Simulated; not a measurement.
# CsCdN3O6, LDA with spin-orbit coupling: a self-consistent calculation at fixed positions

Program: an electronic-structure code (development build), plane waves with its own PAW datasets. The cell is strained, with displaced atoms. It was generated, and needn't be a real material.

## Input

Lengths are in Å, energies in eV and positions fractional. Keys for the starting density, mixing and convergence are left out.

```yaml
crystal:
  lattice:
    - [5.468367, -0.06267, 0.076841]
    - [-0.06267, 5.325608, 0.23479]
    - [0.076841, 0.23479, 5.208258]
  atoms:
    - { symbol: Cs, position: [0.997903, 0.989267, 0.009962] }
    - { symbol: Cd, position: [0.468803, 0.499437, 0.490991] }
    - { symbol: "N", position: [0.97044, 0.510307, 0.485138] }
    - { symbol: "N", position: [0.519602, 0.001286, 0.502416] }
    - { symbol: "N", position: [0.510717, 0.494067, 0.971942] }
    - { symbol: O, position: [8.0e-06, 0.218313, 0.526704] }
    - { symbol: O, position: [0.998658, 0.75854, 0.466331] }
    - { symbol: O, position: [0.509897, 0.989533, 0.244705] }
    - { symbol: O, position: [0.501068, 0.018381, 0.72468] }
    - { symbol: O, position: [0.227652, 0.504402, 0.000249] }
    - { symbol: O, position: [0.742505, 0.51914, 0.974242] }
kpoints:
  mp_grid: { grid: [4, 4, 4], shift: [0.0, 0.5, 0.5] }
magnetization:
  noncollinear: true
  spin_orbit: true
scf:
  occupations: { method: fermi_dirac, width: 0.0794 }
hamiltonian:
  pseudopotentials: { kind: paw_fr }
  xc: lda
basis:
  ecutwfc: 420
```

## Result

- Free energy: -18060.0772 eV per cell, -1641.8252 eV per atom (its zero depends on the PAW datasets)
- Energy extrapolated to zero smearing: -18059.9459 eV per cell
- Valence electrons: 80
- k-points at the start of the run: 32
- Spin: spinor wavefunctions, with every site's spin moment under 0.01 μB

Electrons near each atom are the smooth valence density's integral over a sphere (radii in Å: Cs 1.40, Cd 1.40, N 1.02, O 0.95). The spheres may overlap, only waves up to 11 Å⁻¹ are summed, and the values aren't ionic charges.

| Atom | Electrons |
|---|---|
| Cs 1 | 6.73 |
| Cd 2 | 18.58 |
| N 3 | 5.03 |
| N 4 | 5.91 |
| N 5 | 5.22 |
| O 6 | 5.41 |
| O 7 | 5.70 |
| O 8 | 5.62 |
| O 9 | 6.00 |
| O 10 | 5.41 |
| O 11 | 5.78 |

Long-wave Fourier components of the smooth valence density, as its integral over the cell times exp(-iG·r), in electrons:

| h k l | d, Å | Re | Im |
|---|---|---|---|
| 1 0 0 | 5.465 | -14.3 | -1.27 |
| 0 1 0 | 5.308 | -14.2 | 0.94 |
| 0 0 1 | 5.191 | -15.8 | -0.42 |
| 0 1 1 | 3.889 | 7.54 | 0.33 |
| 1 -1 0 | 3.857 | 7.78 | 1.86 |
| 1 0 1 | 3.822 | 6.66 | 1.22 |
| 1 1 0 | 3.761 | 6.48 | 3.89 |
| 1 0 -1 | 3.708 | 7.73 | 2.55 |
| 0 1 -1 | 3.556 | 1.68 | 1.17 |
| 1 1 1 | 3.175 | -0.22 | -2.33 |
| 1 -1 -1 | 3.163 | -1.77 | -2.74 |
| 1 -1 1 | 3.033 | -1.56 | -2.28 |
| 1 1 -1 | 2.930 | -4.41 | -2.41 |
| 2 0 0 | 2.733 | 30.1 | 2.92 |

A later search on this cell and these settings reached a lower state, so the state above isn't the ground state.
